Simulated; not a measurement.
# Ir, a composed functional: a self-consistent calculation at fixed positions

Program: an electronic-structure code (development build), plane waves with its own PAW datasets. The system is an isolated atom, molecule or cluster in a periodic box.

## Input

Lengths are in Å, energies in eV and positions fractional. Keys for the starting density, mixing and convergence are left out.

```yaml
crystal:
  lattice:
    - [8.790508, 0.0, 0.0]
    - [0.0, 11.765044, 0.0]
    - [0.0, 0.0, 9.600682]
  atoms:
    - { symbol: Ir, position: [0.058842, 0.512922, 0.464031] }
kpoints:
  mp_grid: { grid: [1, 1, 1], shift: [0.0, 0.0, 0.0] }
magnetization:
  spin_polarized: false
scf:
  occupations: { method: fermi_dirac }
  lower_state_search: "off"
hamiltonian:
  pseudopotentials: { kind: paw }
  xc: { exchange: rpbe, correlation: pbe }
basis:
  ecutwfc: 420
```

## Result

- Free energy: -11941.1799 eV per cell, -11941.1799 eV per atom (its zero depends on the PAW datasets)
- Energy extrapolated to zero smearing: -11940.8495 eV per cell
- Valence electrons: 17
- k-points at the start of the run: 1
- Spin: not polarised

Electrons near each atom are the smooth valence density's integral over a sphere (radii in Å: Ir 1.40). The spheres may overlap, only waves up to 11 Å⁻¹ are summed, and the values aren't ionic charges.

| Atom | Electrons |
|---|---|
| Ir 1 | 15.29 |

Long-wave Fourier components of the smooth valence density, as its integral over the cell times exp(-iG·r), in electrons:

| h k l | d, Å | Re | Im |
|---|---|---|---|
| 0 1 0 | 11.765 | -16.3 | 1.32 |
| 0 0 1 | 9.601 | -15.6 | -3.58 |
| 1 0 0 | 8.790 | 14.7 | -5.71 |
| 0 1 1 | 7.438 | 15.2 | 2.22 |
| 0 1 -1 | 7.438 | 14.7 | -4.65 |
| 1 1 0 | 7.042 | -13.7 | 6.63 |
| 1 -1 0 | 7.042 | -14.6 | 4.33 |
| 1 0 1 | 6.483 | -14.8 | 2.14 |
| 1 0 -1 | 6.483 | -12.4 | 8.37 |
| 0 2 0 | 5.883 | 14.3 | -2.35 |
| 1 1 1 | 5.678 | 14.0 | -3.20 |
| 1 1 -1 | 5.678 | 11.2 | -9.00 |
| 1 -1 1 | 5.678 | 14.3 | -0.90 |
| 1 -1 -1 | 5.678 | 12.5 | -7.07 |

This state isn't known to be the ground state.
